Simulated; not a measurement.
# Cu2F4, PBE +U: a self-consistent calculation at fixed positions

Program: an electronic-structure code (development build), plane waves with its own PAW datasets. The cell is a known structure type with other elements put in, at an estimated volume. It was generated, and needn't be a real material.

## Input

Lengths are in Å, energies in eV and positions fractional. Keys for the starting density, mixing and convergence are left out.

```yaml
crystal:
  lattice:
    - [4.7129353, 0.0, 0.0]
    - [0.0, 4.7129353, 0.0]
    - [0.0, 0.0, 3.09805592]
  atoms:
    - { symbol: Cu, position: [0.0, 0.0, 0.0], spin: 1.0 }
    - { symbol: Cu, position: [0.5, 0.5, 0.5], spin: 1.0 }
    - { symbol: F, position: [0.304, 0.304, 0.0] }
    - { symbol: F, position: [0.696, 0.696, 0.0] }
    - { symbol: F, position: [0.804, 0.196, 0.5] }
    - { symbol: F, position: [0.196, 0.804, 0.5] }
kpoints:
  mp_grid: { grid: [4, 4, 6], shift: [0.0, 0.0, 0.5] }
magnetization:
  spin_polarized: true
scf:
  occupations: { method: fermi_dirac, width: 0.0237 }
hamiltonian:
  pseudopotentials: { kind: paw }
  xc: pbe
  hubbard:
    projectors: all-electron-ortho-atomic
    sites: [{ species: Cu, l: d, u_eff: 2.99 }]
basis:
  ecutwfc: 420
```

## Result

- Free energy: -16480.3285 eV per cell, -2746.7214 eV per atom (its zero depends on the PAW datasets)
- Energy extrapolated to zero smearing: -16480.3284 eV per cell
- Valence electrons: 66
- k-points at the start of the run: 18
- Spin: collinear
- Total spin moment of the cell: about 2.0 μB

Electrons near each atom are the smooth valence density's integral over a sphere (radii in Å: Cu 1.40, F 0.96). The spheres may overlap, only waves up to 11 Å⁻¹ are summed, and the values aren't ionic charges. The spin moments are the program's own, from other spheres that don't overlap.

| Atom | Electrons | Spin moment, μB |
|---|---|---|
| Cu 1 | 18.70 | 0.76 |
| Cu 2 | 18.70 | 0.76 |
| F 3 | 6.72 | 0.11 |
| F 4 | 6.72 | 0.11 |
| F 5 | 6.72 | 0.11 |
| F 6 | 6.72 | 0.11 |

Long-wave Fourier components of the smooth valence density, as its integral over the cell times exp(-iG·r), in electrons:

| h k l | d, Å | Re | Im |
|---|---|---|---|
| 1 1 0 | 3.333 | 32.4 | 0.00 |
| 1 -1 0 | 3.333 | 32.4 | 0.00 |
| 0 1 1 | 2.589 | 20.2 | 0.00 |
| 0 1 -1 | 2.589 | 20.2 | 0.00 |
| 1 0 1 | 2.589 | 20.2 | 0.00 |
| 1 0 -1 | 2.589 | 20.2 | 0.00 |
| 0 2 0 | 2.357 | 11.0 | 0.00 |
| 2 0 0 | 2.357 | 11.0 | 0.00 |
| 1 1 1 | 2.269 | -16.1 | 0.00 |
| 1 1 -1 | 2.269 | -16.1 | 0.00 |
| 1 -1 1 | 2.269 | 16.1 | 0.00 |
| 1 -1 -1 | 2.269 | 16.1 | 0.00 |
| 1 2 0 | 2.108 | 9.85 | 0.00 |
| 1 -2 0 | 2.108 | -9.85 | 0.00 |

This state isn't known to be the ground state.
